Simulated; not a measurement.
# Ce4Ge2Se8, PBE: a self-consistent calculation at fixed positions

Program: an electronic-structure code (development build), plane waves with its own PAW datasets. The cell is a known structure type with other elements put in, then strained and with its atoms displaced. It was generated, and needn't be a real material.

## Input

Lengths are in Å, energies in eV and positions fractional. Keys for the starting density, mixing and convergence are left out.

```yaml
crystal:
  lattice:
    - [6.9978, -0.232739, 0.116425]
    - [-0.236, 7.125866, -0.020521]
    - [-2.863753, 0.074971, 8.368644]
  atoms:
    - { symbol: Ce, position: [0.267446, 0.244803, 0.064355] }
    - { symbol: Ce, position: [0.720909, 0.729367, 0.915668] }
    - { symbol: Ce, position: [0.20947, 0.26002, 0.557047] }
    - { symbol: Ce, position: [0.795014, 0.743783, 0.449012] }
    - { symbol: Ge, position: [0.776734, 0.232786, 0.73528] }
    - { symbol: Ge, position: [0.191411, 0.73285, 0.2836] }
    - { symbol: Se, position: [0.634841, 0.246225, 0.423831] }
    - { symbol: Se, position: [0.397399, 0.738083, 0.554969] }
    - { symbol: Se, position: [0.007028, 0.498325, 0.235292] }
    - { symbol: Se, position: [0.000354, 0.993826, 0.813188] }
    - { symbol: Se, position: [0.014368, 0.532662, 0.767275] }
    - { symbol: Se, position: [0.00268, 0.986926, 0.220197] }
    - { symbol: Se, position: [0.579456, 0.24217, 0.882641] }
    - { symbol: Se, position: [0.385988, 0.760321, 0.11538] }
kpoints:
  mp_grid: { grid: [3, 3, 2], shift: [0.5, 0.0, 0.0] }
magnetization:
  spin_polarized: false
scf:
  occupations: { method: gaussian, width: 0.0267 }
  lower_state_search: "off"
hamiltonian:
  pseudopotentials: { kind: paw }
  xc: pbe
basis:
  ecutwfc: 420
```

## Result

- Free energy: -78654.8815 eV per cell, -5618.2058 eV per atom (its zero depends on the PAW datasets)
- Energy extrapolated to zero smearing: -78654.8660 eV per cell
- Valence electrons: 204
- k-points at the start of the run: 10
- Spin: not polarised

Electrons near each atom are the smooth valence density's integral over a sphere (radii in Å: Ce 1.40, Ge 1.40, Se 1.40). The spheres may overlap, only waves up to 11 Å⁻¹ are summed, and the values aren't ionic charges.

| Atom | Electrons |
|---|---|
| Ce 1 | 9.24 |
| Ce 2 | 9.23 |
| Ce 3 | 9.19 |
| Ce 4 | 9.20 |
| Ge 5 | 13.22 |
| Ge 6 | 13.78 |
| Se 7 | 14.90 |
| Se 8 | 15.02 |
| Se 9 | 15.41 |
| Se 10 | 15.13 |
| Se 11 | 14.98 |
| Se 12 | 15.12 |
| Se 13 | 15.20 |
| Se 14 | 15.06 |

Long-wave Fourier components of the smooth valence density, as its integral over the cell times exp(-iG·r), in electrons:

| h k l | d, Å | Re | Im |
|---|---|---|---|
| 0 0 1 | 8.415 | 1.48 | -0.88 |
| 0 1 0 | 7.114 | -0.76 | 4.49 |
| 1 0 0 | 6.648 | 22.1 | -2.12 |
| 1 0 -1 | 6.232 | 33.5 | 1.24 |
| 0 1 -1 | 5.444 | -19.5 | -2.55 |
| 0 1 1 | 5.422 | 34.5 | -1.34 |
| 1 -1 0 | 5.021 | -26.4 | -2.64 |
| 1 -1 -1 | 4.827 | 12.8 | -9.44 |
| 1 1 0 | 4.708 | 25.5 | 9.51 |
| 1 0 1 | 4.576 | -20.6 | -6.81 |
| 1 1 -1 | 4.560 | -1.79 | 3.04 |
| 0 0 2 | 4.207 | -28.5 | 10.5 |
| 1 0 -2 | 4.184 | -25.0 | -5.10 |
| 1 -1 1 | 3.933 | 10.9 | -0.95 |

This state isn't known to be the ground state.
